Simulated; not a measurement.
# Tl2HgSnSb4, PBE0: a self-consistent calculation at fixed positions

Program: an electronic-structure code (development build), plane waves with its own PAW datasets. The cell is a known structure type with other elements put in, then strained and with its atoms displaced. It was generated, and needn't be a real material.

## Input

Lengths are in Å, energies in eV and positions fractional. Keys for the starting density, mixing and convergence are left out.

```yaml
crystal:
  lattice:
    - [-3.917811, 3.853439, 3.323129]
    - [4.168662, -3.897798, 3.669487]
    - [4.192257, 4.172244, -3.375174]
  atoms:
    - { symbol: Tl, position: [0.485681, 0.996302, 0.508526] }
    - { symbol: Tl, position: [0.985809, 0.482804, 0.518857] }
    - { symbol: Hg, position: [0.503866, 0.49092, 0.01376] }
    - { symbol: Sn, position: [0.014043, 0.01296, 0.009575] }
    - { symbol: Sb, position: [0.421835, 0.40308, 0.373961] }
    - { symbol: Sb, position: [0.562801, 0.947473, 0.035739] }
    - { symbol: Sb, position: [0.059863, 0.092588, 0.65511] }
    - { symbol: Sb, position: [0.934921, 0.581685, 0.994806] }
kpoints:
  mp_grid: { grid: [2, 2, 2], shift: [0, 0, 0] }
magnetization:
  spin_polarized: false
scf:
  occupations: { method: fermi_dirac, width: 0.0147 }
hamiltonian:
  pseudopotentials: { kind: paw }
  xc: pbe0
basis:
  ecutwfc: 420
```

## Result

The hybrid ran on the mesh above. Its free energy and density were then corrected to a 4×3×3 mesh, by adding the change that a PBE run showed between the two meshes.

- Free energy: -68679.8872 eV per cell, -8584.9859 eV per atom (its zero depends on the PAW datasets)
- Valence electrons: 120
- k-points at the start of the run: 8
- Spin: not polarised

Electrons near each atom are the smooth valence density's integral over a sphere (radii in Å: Tl 1.40, Hg 1.40, Sn 1.40, Sb 1.40). The spheres may overlap, only waves up to 11 Å⁻¹ are summed, and the values aren't ionic charges.

| Atom | Electrons |
|---|---|
| Tl 1 | 11.20 |
| Tl 2 | 11.21 |
| Hg 3 | 18.73 |
| Sn 4 | 12.42 |
| Sb 5 | 13.06 |
| Sb 6 | 12.99 |
| Sb 7 | 13.08 |
| Sb 8 | 13.09 |

Long-wave Fourier components of the smooth valence density, as its integral over the cell times exp(-iG·r), in electrons:

| h k l | d, Å | Re | Im |
|---|---|---|---|
| 0 0 1 | 5.980 | 16.8 | -1.32 |
| 1 -1 0 | 5.589 | 15.5 | -2.58 |
| 0 1 0 | 5.549 | -4.43 | -6.63 |
| 0 1 -1 | 5.306 | -4.95 | 4.77 |
| 1 0 0 | 5.220 | -5.05 | -1.30 |
| 1 0 -1 | 5.170 | -4.50 | -5.94 |
| 1 -1 -1 | 4.165 | 16.0 | -2.16 |
| 1 -1 1 | 4.006 | 13.7 | -3.54 |
| 1 1 -1 | 3.489 | -0.61 | 1.05 |
| 0 1 1 | 3.423 | -2.28 | 24.2 |
| 1 0 1 | 3.299 | -3.17 | 28.7 |
| 1 -2 0 | 3.292 | -8.39 | 32.0 |
| 1 0 -2 | 3.261 | -9.59 | 19.7 |
| 0 1 -2 | 3.253 | -8.44 | 24.5 |

This state isn't known to be the ground state.
